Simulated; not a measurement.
# W4Te8, r2SCAN: a self-consistent calculation at fixed positions

Program: an electronic-structure code (development build), plane waves with its own PAW datasets. The cell is a slab in vacuum. It was generated, and needn't be a real material.

## Input

Lengths are in Å, energies in eV and positions fractional. Keys for the starting density, mixing and convergence are left out.

```yaml
crystal:
  lattice:
    - [14.611059, 0.0, 0.0]
    - [-0.094954, -3.584065, 0.0]
    - [0.0, 0.0, 13.479801]
  atoms:
    - { symbol: W, position: [0.99738, 0.94654, 0.370393] }
    - { symbol: W, position: [0.494633, 0.477455, 0.337766] }
    - { symbol: W, position: [0.003502, 0.537906, 0.066242] }
    - { symbol: W, position: [0.502841, 0.974367, 0.171755] }
    - { symbol: Te, position: [0.107162, 0.443961, 0.24504] }
    - { symbol: Te, position: [0.605363, 0.885769, 0.445813] }
    - { symbol: Te, position: [0.331833, 0.952217, 0.291318] }
    - { symbol: Te, position: [0.855914, 0.460348, 0.417048] }
    - { symbol: Te, position: [0.387977, 0.554685, 0.043702] }
    - { symbol: Te, position: [0.890326, 0.027499, 0.174679] }
    - { symbol: Te, position: [0.138437, 0.018958, 0.026323] }
    - { symbol: Te, position: [0.638964, 0.502256, 0.196878] }
kpoints:
  mp_grid: { grid: [2, 5, 1], shift: [0.5, 0.0, 0.0] }
magnetization:
  spin_polarized: false
scf:
  occupations: { method: fermi_dirac }
  lower_state_search: "off"
hamiltonian:
  pseudopotentials: { kind: paw }
  xc: r2scan
basis:
  ecutwfc: 500
```

## Result

- Free energy: -97539.3460 eV per cell, -8128.2788 eV per atom (its zero depends on the PAW datasets)
- Energy extrapolated to zero smearing: -97539.2147 eV per cell
- Valence electrons: 184
- k-points at the start of the run: 5
- Spin: not polarised

Electrons near each atom are the smooth valence density's integral over a sphere (radii in Å: W 1.40, Te 1.40). The spheres may overlap, only waves up to 11 Å⁻¹ are summed, and the values aren't ionic charges.

| Atom | Electrons |
|---|---|
| W 1 | 12.00 |
| W 2 | 12.15 |
| W 3 | 12.17 |
| W 4 | 12.21 |
| Te 5 | 14.05 |
| Te 6 | 14.11 |
| Te 7 | 13.98 |
| Te 8 | 14.04 |
| Te 9 | 14.00 |
| Te 10 | 14.05 |
| Te 11 | 14.11 |
| Te 12 | 14.19 |

Long-wave Fourier components of the smooth valence density, as its integral over the cell times exp(-iG·r), in electrons:

| h k l | d, Å | Re | Im |
|---|---|---|---|
| 1 0 0 | 14.606 | 1.99 | -1.89 |
| 0 0 1 | 13.480 | 13.2 | -117 |
| 1 0 1 | 9.906 | 11.4 | -25.9 |
| 1 0 -1 | 9.906 | 8.00 | -31.5 |
| 2 0 0 | 7.303 | 45.4 | -1.40 |
| 0 0 2 | 6.740 | -7.02 | -1.13 |
| 2 0 1 | 6.421 | 5.34 | -32.5 |
| 2 0 -1 | 6.421 | 2.75 | 27.6 |
| 1 0 2 | 6.120 | 6.47 | -1.92 |
| 1 0 -2 | 6.120 | 13.8 | 1.72 |
| 2 0 2 | 4.953 | -6.32 | -1.26 |
| 2 0 -2 | 4.953 | 5.35 | 2.21 |
| 3 0 0 | 4.869 | 1.30 | 5.31 |
| 3 0 1 | 4.579 | 7.92 | -26.8 |

This state isn't known to be the ground state.
